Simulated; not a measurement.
# Si2Se2Hf2, a composed functional: a self-consistent calculation at fixed positions

Program: an electronic-structure code (development build), plane waves with its own PAW datasets. The cell is a known structure type with other elements put in, at an estimated volume. It was generated, and needn't be a real material.

## Input

Lengths are in Å, energies in eV and positions fractional. Keys for the starting density, mixing and convergence are left out.

```yaml
crystal:
  lattice:
    - [3.582402, 0.0, 0.0]
    - [0.0, 3.582402, 0.0]
    - [0.0, 0.0, 8.141822]
  atoms:
    - { symbol: Si, position: [0.0, 0.0, 0.0] }
    - { symbol: Si, position: [0.5, 0.5, 0.0] }
    - { symbol: Se, position: [0.0, 0.5, 0.615] }
    - { symbol: Se, position: [0.5, 0.0, 0.385] }
    - { symbol: Hf, position: [0.0, 0.5, 0.269] }
    - { symbol: Hf, position: [0.5, 0.0, 0.731] }
kpoints:
  mp_grid: { grid: [3, 3, 1], shift: [0, 0, 0] }
magnetization:
  spin_polarized: false
scf:
  occupations: { method: fermi_dirac, width: 0.0303 }
hamiltonian:
  pseudopotentials: { kind: paw }
  xc:
    exchange: pbe
    correlation: pbe
    exx: { coeff: 0.456, omega: 0.233 }
basis:
  ecutwfc: 420
```

## Result

The hybrid ran on the mesh above. Its free energy and density were then corrected to a 5×5×3 mesh, by adding the change that a PBE run showed between the two meshes.

- Free energy: -43667.8258 eV per cell, -7277.9710 eV per atom (its zero depends on the PAW datasets)
- Valence electrons: 92
- k-points at the start of the run: 3
- Spin: not polarised

Electrons near each atom are the smooth valence density's integral over a sphere (radii in Å: Si 1.40, Se 1.40, Hf 1.40). The spheres may overlap, only waves up to 11 Å⁻¹ are summed, and the values aren't ionic charges.

| Atom | Electrons |
|---|---|
| Si 1 | 3.56 |
| Si 2 | 3.56 |
| Se 3 | 15.40 |
| Se 4 | 15.40 |
| Hf 5 | 23.98 |
| Hf 6 | 23.98 |

Long-wave Fourier components of the smooth valence density, as its integral over the cell times exp(-iG·r), in electrons:

| h k l | d, Å | Re | Im |
|---|---|---|---|
| 0 0 1 | 8.142 | -21.6 | 0.00 |
| 0 0 2 | 4.071 | -32.4 | 0.00 |
| 0 1 1 | 3.279 | 0.00 | 21.1 |
| 0 1 -1 | 3.279 | 0.00 | -21.1 |
| 1 0 1 | 3.279 | 0.00 | -21.1 |
| 1 0 -1 | 3.279 | 0.00 | 21.1 |
| 0 0 3 | 2.714 | 24.0 | 0.00 |
| 0 1 2 | 2.689 | 0.00 | 12.5 |
| 0 1 -2 | 2.689 | 0.00 | -12.5 |
| 1 0 2 | 2.689 | 0.00 | -12.5 |
| 1 0 -2 | 2.689 | 0.00 | 12.5 |
| 1 1 0 | 2.533 | -48.7 | 0.00 |
| 1 -1 0 | 2.533 | -48.7 | 0.00 |
| 1 1 1 | 2.419 | 18.4 | 0.00 |

This state isn't known to be the ground state.
